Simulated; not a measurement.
# P2Ni2Ca, r2SCAN: a self-consistent calculation at fixed positions

Program: an electronic-structure code (development build), plane waves with its own PAW datasets. The cell is a known structure type with other elements put in, at an estimated volume. It was generated, and needn't be a real material.

## Input

Lengths are in Å, energies in eV and positions fractional. Keys for the starting density, mixing and convergence are left out.

```yaml
crystal:
  lattice:
    - [0.0, 3.78365153, 0.0]
    - [3.78365153, 0.0, 0.0]
    - [1.89182626, 1.89182626, -4.90009837]
  atoms:
    - { symbol: P, position: [0.3643, 0.3643, 0.2714] }
    - { symbol: P, position: [0.6357, 0.6357, 0.7286] }
    - { symbol: Ni, position: [0.75, 0.25, 0.5], spin: 2.0 }
    - { symbol: Ni, position: [0.25, 0.75, 0.5], spin: 2.0 }
    - { symbol: Ca, position: [0.0, 0.0, 0.0] }
kpoints:
  mp_grid: { grid: [5, 5, 4], shift: [0.0, 0.0, 0.0] }
magnetization:
  spin_polarized: true
scf:
  occupations: { method: fermi_dirac }
hamiltonian:
  pseudopotentials: { kind: paw }
  xc: r2scan
basis:
  ecutwfc: 500
```

## Result

- Free energy: -15034.9996 eV per cell, -3006.9999 eV per atom (its zero depends on the PAW datasets)
- Energy extrapolated to zero smearing: -15034.9579 eV per cell
- Valence electrons: 56
- k-points at the start of the run: 33
- Spin: collinear, with every site's spin moment under 0.01 μB

Electrons near each atom are the smooth valence density's integral over a sphere (radii in Å: P 1.39, Ni 1.38, Ca 1.40). The spheres may overlap, only waves up to 11 Å⁻¹ are summed, and the values aren't ionic charges.

| Atom | Electrons |
|---|---|
| P 1 | 5.10 |
| P 2 | 5.10 |
| Ni 3 | 18.44 |
| Ni 4 | 18.44 |
| Ca 5 | 8.62 |

Long-wave Fourier components of the smooth valence density, as its integral over the cell times exp(-iG·r), in electrons:

| h k l | d, Å | Re | Im |
|---|---|---|---|
| 0 0 1 | 4.900 | -25.4 | 0.00 |
| 0 1 0 | 3.530 | 3.24 | 0.00 |
| 0 1 1 | 3.530 | 3.24 | 0.00 |
| 1 0 0 | 3.530 | 3.24 | 0.00 |
| 1 0 1 | 3.530 | 3.24 | 0.00 |
| 1 1 1 | 2.675 | -18.1 | 0.00 |
| 1 -1 0 | 2.675 | -18.1 | 0.00 |
| 0 1 2 | 2.473 | 6.40 | 0.00 |
| 0 1 -1 | 2.473 | 6.40 | 0.00 |
| 1 0 2 | 2.473 | 6.40 | 0.00 |
| 1 0 -1 | 2.473 | 6.40 | 0.00 |
| 0 0 2 | 2.450 | 26.9 | 0.00 |
| 1 1 2 | 2.348 | 27.9 | 0.00 |
| 1 1 0 | 2.348 | 27.9 | 0.00 |

This state isn't known to be the ground state.
